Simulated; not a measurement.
# YB2Ru3, a composed functional: a self-consistent calculation at fixed positions

Program: an electronic-structure code (development build), plane waves with its own PAW datasets. The cell is strained, with displaced atoms. It was generated, and needn't be a real material.

## Input

Lengths are in Å, energies in eV and positions fractional. Keys for the starting density, mixing and convergence are left out.

```yaml
crystal:
  lattice:
    - [5.413115, 0.019741, -0.010727]
    - [-2.689461, 4.634637, -0.00961]
    - [-0.005926, -0.009552, 2.997689]
  atoms:
    - { symbol: "Y", position: [0.004898, 0.995216, 0.980635] }
    - { symbol: B, position: [0.330166, 0.672543, 0.007583] }
    - { symbol: B, position: [0.679803, 0.346569, 0.983005] }
    - { symbol: Ru, position: [0.503067, 0.990955, 0.507573] }
    - { symbol: Ru, position: [0.50194, 0.498901, 0.484786] }
    - { symbol: Ru, position: [0.996556, 0.494685, 0.495878] }
kpoints:
  mp_grid: { grid: [2, 2, 4], shift: [0, 0, 0] }
magnetization:
  spin_polarized: false
scf:
  occupations: { method: gaussian, width: 0.0146 }
hamiltonian:
  pseudopotentials: { kind: paw }
  xc:
    exchange: pbe
    correlation: pbe
    exx: { coeff: 0.192, omega: 0.192 }
basis:
  ecutwfc: 420
```

## Result

The hybrid ran on the mesh above. Its free energy and density were then corrected to a 4×4×6 mesh, by adding the change that a PBE run showed between the two meshes.

- Free energy: -21805.5605 eV per cell, -3634.2601 eV per atom (its zero depends on the PAW datasets)
- Valence electrons: 65
- k-points at the start of the run: 12
- Spin: not polarised

Electrons near each atom are the smooth valence density's integral over a sphere (radii in Å: Y 1.40, B 1.15, Ru 1.40). The spheres may overlap, only waves up to 11 Å⁻¹ are summed, and the values aren't ionic charges.

| Atom | Electrons |
|---|---|
| Y 1 | 9.00 |
| B 2 | 3.30 |
| B 3 | 3.28 |
| Ru 4 | 15.69 |
| Ru 5 | 15.66 |
| Ru 6 | 15.73 |

Long-wave Fourier components of the smooth valence density, as the integral over the cell of the density times exp(-iG·r), in electrons:

| h k l | d, Å | Re | Im |
|---|---|---|---|
| 1 0 0 | 4.692 | -7.08 | 0.51 |
| 1 -1 0 | 4.662 | -7.33 | 0.34 |
| 0 1 0 | 4.644 | -7.34 | 0.59 |
| 0 0 1 | 2.998 | -21.0 | 0.01 |
| 2 -1 0 | 2.707 | -2.07 | -1.06 |
| 1 1 0 | 2.696 | -2.02 | -1.10 |
| 1 -2 0 | 2.679 | -1.97 | 0.81 |
| 1 0 -1 | 2.534 | 11.5 | -1.21 |
| 0 1 -1 | 2.526 | 11.1 | -1.79 |
| 1 -1 -1 | 2.522 | 11.0 | -0.36 |
| 1 -1 1 | 2.521 | 11.3 | -1.30 |
| 1 0 1 | 2.518 | 11.1 | 0.13 |
| 0 1 1 | 2.511 | 11.2 | 1.89 |
| 2 0 0 | 2.346 | 24.6 | -0.27 |

This state isn't known to be the ground state.
